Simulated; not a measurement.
# P4K4Pd2, PBE: a self-consistent calculation at fixed positions

Program: an electronic-structure code (development build), plane waves with its own PAW datasets. The cell matches entry 7221367 of the Crystallography Open Database, at 0.979 times its volume per atom.

## Input

Lengths are in Å, energies in eV and positions fractional. Keys for the starting density, mixing and convergence are left out.

```yaml
crystal:
  lattice:
    - [6.309632, 0.0, 0.0]
    - [3.154816, -6.899392, 0.0]
    - [0.0, 0.0, -5.85788]
  atoms:
    - { symbol: P, position: [0.2822, 0.7764, 0.75] }
    - { symbol: P, position: [0.7178, 0.2236, 0.25] }
    - { symbol: P, position: [0.0586, 0.2236, 0.25] }
    - { symbol: P, position: [0.9414, 0.7764, 0.75] }
    - { symbol: K, position: [0.4194, 0.1612, 0.75] }
    - { symbol: K, position: [0.5806, 0.8388, 0.25] }
    - { symbol: Pd, position: [0.0, 0.0, 0.0] }
    - { symbol: Pd, position: [0.0, 0.0, 0.5] }
    - { symbol: K, position: [0.7118, 0.5764, 0.75] }
    - { symbol: K, position: [0.2882, 0.4236, 0.25] }
kpoints:
  mp_grid: { grid: [3, 3, 3], shift: [0.0, 0.0, 0.5] }
magnetization:
  spin_polarized: false
scf:
  occupations: { method: fermi_dirac }
  lower_state_search: "off"
hamiltonian:
  pseudopotentials: { kind: paw }
  xc: pbe
basis:
  ecutwfc: 420
```

## Result

- Free energy: -23121.0688 eV per cell, -2312.1069 eV per atom (its zero depends on the PAW datasets)
- Energy extrapolated to zero smearing: -23121.0644 eV per cell
- Valence electrons: 92
- k-points at the start of the run: 8
- Spin: not polarised

Electrons near each atom are the smooth valence density's integral over a sphere (radii in Å: P 1.39, K 1.40, Pd 1.40). The spheres may overlap, only waves up to 11 Å⁻¹ are summed, and the values aren't ionic charges.

| Atom | Electrons |
|---|---|
| P 1 | 4.86 |
| P 2 | 4.86 |
| P 3 | 4.86 |
| P 4 | 4.86 |
| K 5 | 7.84 |
| K 6 | 7.84 |
| Pd 7 | 17.55 |
| Pd 8 | 17.55 |
| K 9 | 8.09 |
| K 10 | 8.09 |

Long-wave Fourier components of the smooth valence density, as its integral over the cell times exp(-iG·r), in electrons:

| h k l | d, Å | Re | Im |
|---|---|---|---|
| 0 1 0 | 6.899 | 30.3 | 0.00 |
| 1 0 0 | 5.738 | 21.1 | 0.00 |
| 1 1 0 | 5.738 | 21.1 | 0.00 |
| 0 1 1 | 4.465 | -7.69 | 0.00 |
| 0 1 -1 | 4.465 | 7.69 | 0.00 |
| 1 0 1 | 4.099 | -2.63 | 0.00 |
| 1 0 -1 | 4.099 | 2.63 | 0.00 |
| 1 1 1 | 4.099 | 2.63 | 0.00 |
| 1 1 -1 | 4.099 | -2.63 | 0.00 |
| 1 2 0 | 3.717 | 31.4 | 0.00 |
| 1 -1 0 | 3.717 | 31.4 | 0.00 |
| 0 2 0 | 3.450 | 18.4 | 0.00 |
| 2 1 0 | 3.155 | 40.2 | 0.00 |
| 1 2 1 | 3.138 | -21.4 | 0.00 |

This state isn't known to be the ground state.
